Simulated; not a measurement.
# I6Cs2Pt, PBE: a self-consistent calculation at fixed positions

Program: an electronic-structure code (development build), plane waves with its own PAW datasets. The cell is strained, with displaced atoms. It was generated, and needn't be a real material.

## Input

Lengths are in Å, energies in eV and positions fractional. Keys for the starting density, mixing and convergence are left out.

```yaml
crystal:
  lattice:
    - [0.123295, 5.376469, 5.575437]
    - [5.635583, 0.010284, 5.688448]
    - [5.725833, 5.57973, -0.079966]
  atoms:
    - { symbol: I, position: [0.744508, 0.244823, 0.214834] }
    - { symbol: I, position: [0.253885, 0.78342, 0.214814] }
    - { symbol: I, position: [0.280545, 0.764071, 0.76459] }
    - { symbol: I, position: [0.750011, 0.226879, 0.768936] }
    - { symbol: I, position: [0.233921, 0.21516, 0.772766] }
    - { symbol: I, position: [0.744949, 0.757316, 0.258408] }
    - { symbol: Cs, position: [0.251985, 0.217644, 0.246654] }
    - { symbol: Cs, position: [0.743245, 0.712072, 0.779452] }
    - { symbol: Pt, position: [0.974306, 0.998912, 0.019398] }
kpoints:
  mp_grid: { grid: [3, 3, 3], shift: [0.0, 0.0, 0.0] }
magnetization:
  spin_polarized: false
scf:
  occupations: { method: fermi_dirac }
  lower_state_search: "off"
hamiltonian:
  pseudopotentials: { kind: paw }
  xc: pbe
basis:
  ecutwfc: 420
```

## Result

- Free energy: -68948.2904 eV per cell, -7660.9212 eV per atom (its zero depends on the PAW datasets)
- Energy extrapolated to zero smearing: -68948.2820 eV per cell
- Valence electrons: 138
- k-points at the start of the run: 14
- Spin: not polarised

Electrons near each atom are the smooth valence density's integral over a sphere (radii in Å: I 1.40, Cs 1.40, Pt 1.40). The spheres may overlap, only waves up to 11 Å⁻¹ are summed, and the values aren't ionic charges.

| Atom | Electrons |
|---|---|
| I 1 | 15.19 |
| I 2 | 15.15 |
| I 3 | 15.11 |
| I 4 | 15.14 |
| I 5 | 15.10 |
| I 6 | 15.11 |
| Cs 7 | 6.70 |
| Cs 8 | 6.70 |
| Pt 9 | 17.12 |

Long-wave Fourier components of the smooth valence density, as the integral over the cell of the density times exp(-iG·r), in electrons:

| h k l | d, Å | Re | Im |
|---|---|---|---|
| 0 0 1 | 6.596 | 28.4 | -1.59 |
| 1 1 1 | 6.469 | 27.9 | 0.42 |
| 0 1 0 | 6.451 | 26.7 | 0.20 |
| 1 0 0 | 6.279 | 12.6 | 2.83 |
| 1 1 0 | 5.669 | 31.2 | -9.00 |
| 0 1 1 | 5.616 | 32.0 | -4.34 |
| 1 0 1 | 5.468 | 30.5 | -0.94 |
| 0 1 -1 | 4.006 | -0.84 | -0.33 |
| 1 2 1 | 4.003 | -0.61 | 1.71 |
| 1 1 2 | 3.995 | 0.49 | -3.32 |
| 1 0 -1 | 3.976 | -2.90 | 2.59 |
| 2 1 1 | 3.869 | -5.01 | -1.19 |
| 1 -1 0 | 3.844 | -2.73 | 0.47 |
| 1 1 -1 | 3.444 | 13.4 | 1.19 |

This state isn't known to be the ground state.
